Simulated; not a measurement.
# S8PbMo6, a composed functional: a self-consistent calculation at fixed positions

Program: an electronic-structure code (development build), plane waves with its own PAW datasets. The cell is strained, with displaced atoms. It was generated, and needn't be a real material.

## Input

Lengths are in Å, energies in eV and positions fractional. Keys for the starting density, mixing and convergence are left out.

```yaml
crystal:
  lattice:
    - [4.596662, 2.645826, 3.546995]
    - [-4.592945, 2.530623, 3.622714]
    - [-0.09791, -5.356824, 3.71042]
  atoms:
    - { symbol: S, position: [0.254881, 0.255988, 0.255014] }
    - { symbol: S, position: [0.782322, 0.758226, 0.773687] }
    - { symbol: S, position: [0.38114, 0.15471, 0.774168] }
    - { symbol: S, position: [0.772121, 0.375357, 0.105588] }
    - { symbol: S, position: [0.125631, 0.740744, 0.377302] }
    - { symbol: S, position: [0.596024, 0.890174, 0.264608] }
    - { symbol: S, position: [0.249166, 0.627661, 0.891895] }
    - { symbol: S, position: [0.882799, 0.248063, 0.611728] }
    - { symbol: Pb, position: [0.997244, 0.002201, 0.983358] }
    - { symbol: Mo, position: [0.219873, 0.405375, 0.567345] }
    - { symbol: Mo, position: [0.574289, 0.230008, 0.408711] }
    - { symbol: Mo, position: [0.408575, 0.569124, 0.210636] }
    - { symbol: Mo, position: [0.787964, 0.588439, 0.451126] }
    - { symbol: Mo, position: [0.432371, 0.770127, 0.597414] }
    - { symbol: Mo, position: [0.598434, 0.415003, 0.787557] }
kpoints:
  mp_grid: { grid: [3, 3, 3], shift: [0.5, 0.5, 0.5] }
magnetization:
  spin_polarized: false
scf:
  occupations: { method: fermi_dirac }
  lower_state_search: "off"
hamiltonian:
  pseudopotentials: { kind: paw }
  xc: { exchange: slater, correlation: lyp }
basis:
  ecutwfc: 420
```

## Result

- Free energy: -47094.9613 eV per cell, -3139.6641 eV per atom (its zero depends on the PAW datasets)
- Energy extrapolated to zero smearing: -47094.8309 eV per cell
- Valence electrons: 146
- k-points at the start of the run: 14
- Spin: not polarised

Electrons near each atom are the smooth valence density's integral over a sphere (radii in Å: S 1.32, Pb 1.40, Mo 1.40). The spheres may overlap, only waves up to 11 Å⁻¹ are summed, and the values aren't ionic charges.

| Atom | Electrons |
|---|---|
| S 1 | 5.85 |
| S 2 | 5.59 |
| S 3 | 5.71 |
| S 4 | 5.41 |
| S 5 | 5.56 |
| S 6 | 5.52 |
| S 7 | 5.50 |
| S 8 | 5.63 |
| Pb 9 | 12.00 |
| Mo 10 | 13.14 |
| Mo 11 | 13.14 |
| Mo 12 | 13.14 |
| Mo 13 | 12.94 |
| Mo 14 | 12.87 |
| Mo 15 | 13.23 |

Long-wave Fourier components of the smooth valence density, as its integral over the cell times exp(-iG·r), in electrons:

| h k l | d, Å | Re | Im |
|---|---|---|---|
| 0 0 1 | 6.513 | -23.8 | 2.67 |
| 1 0 0 | 6.372 | -23.8 | 0.07 |
| 0 1 0 | 6.369 | -27.3 | -2.53 |
| 1 0 -1 | 4.636 | 14.8 | -2.40 |
| 1 -1 0 | 4.593 | 12.0 | -0.48 |
| 0 1 1 | 4.569 | 17.4 | 0.55 |
| 0 1 -1 | 4.538 | 14.2 | -0.13 |
| 1 0 1 | 4.477 | 12.7 | 1.41 |
| 1 1 0 | 4.421 | 17.3 | 2.07 |
| 1 -1 -1 | 3.808 | 11.1 | -2.53 |
| 1 -1 1 | 3.702 | 15.2 | 2.11 |
| 1 1 -1 | 3.691 | 14.3 | -0.32 |
| 1 1 1 | 3.625 | 25.2 | 0.93 |
| 0 0 2 | 3.256 | 2.17 | 2.35 |

This state isn't known to be the ground state.
